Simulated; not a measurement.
# Ca2H2Br2, PBE: a self-consistent calculation at fixed positions

Program: an electronic-structure code (development build), plane waves with its own PAW datasets. The cell is strained, with displaced atoms. It was generated, and needn't be a real material.

## Input

Lengths are in Å, energies in eV and positions fractional. Keys for the starting density, mixing and convergence are left out.

```yaml
crystal:
  lattice:
    - [3.64477, -0.110674, -0.122165]
    - [-0.110674, 3.843408, 0.092885]
    - [-0.250505, 0.190465, 7.671303]
  atoms:
    - { symbol: Ca, position: [0.983909, 0.542685, 0.151083] }
    - { symbol: Ca, position: [0.523684, 0.002798, 0.868428] }
    - { symbol: H, position: [0.97183, 0.964688, 0.026521] }
    - { symbol: H, position: [0.549609, 0.52726, 0.979964] }
    - { symbol: Br, position: [0.024398, 0.45273, 0.661653] }
    - { symbol: Br, position: [0.4742, 0.964611, 0.314927] }
kpoints:
  mp_grid: { grid: [5, 5, 3], shift: [0.0, 0.0, 0.5] }
magnetization:
  spin_polarized: false
scf:
  occupations: { method: fermi_dirac }
  lower_state_search: "off"
hamiltonian:
  pseudopotentials: { kind: paw }
  xc: pbe
basis:
  ecutwfc: 420
```

## Result

- Free energy: -9238.4388 eV per cell, -1539.7398 eV per atom (its zero depends on the PAW datasets)
- Energy extrapolated to zero smearing: -9238.4388 eV per cell
- Valence electrons: 36
- k-points at the start of the run: 38
- Spin: not polarised

Electrons near each atom are the smooth valence density's integral over a sphere (radii in Å: Ca 1.40, H 0.66, Br 1.40). The spheres may overlap, only waves up to 11 Å⁻¹ are summed, and the values aren't ionic charges.

| Atom | Electrons |
|---|---|
| Ca 1 | 8.70 |
| Ca 2 | 8.59 |
| H 3 | 0.75 |
| H 4 | 0.73 |
| Br 5 | 6.12 |
| Br 6 | 6.18 |

Long-wave Fourier components of the smooth valence density, as its integral over the cell times exp(-iG·r), in electrons:

| h k l | d, Å | Re | Im |
|---|---|---|---|
| 0 0 1 | 7.652 | 7.43 | -1.12 |
| 0 1 0 | 3.835 | 0.30 | 1.72 |
| 0 0 2 | 3.826 | -5.58 | -0.49 |
| 1 0 0 | 3.635 | 0.09 | 0.83 |
| 0 1 1 | 3.494 | 4.34 | 4.48 |
| 1 0 -1 | 3.368 | -0.75 | 5.48 |
| 0 1 -1 | 3.367 | -1.95 | -1.60 |
| 1 0 1 | 3.204 | -1.16 | -1.81 |
| 0 1 2 | 2.773 | 1.00 | 13.3 |
| 1 0 -2 | 2.724 | -0.36 | 14.8 |
| 1 -1 0 | 2.716 | -12.8 | -0.18 |
| 0 1 -2 | 2.648 | 0.16 | -12.8 |
| 1 -1 -1 | 2.627 | -0.17 | -1.76 |
| 1 1 0 | 2.566 | -12.1 | 0.50 |

This state isn't known to be the ground state.
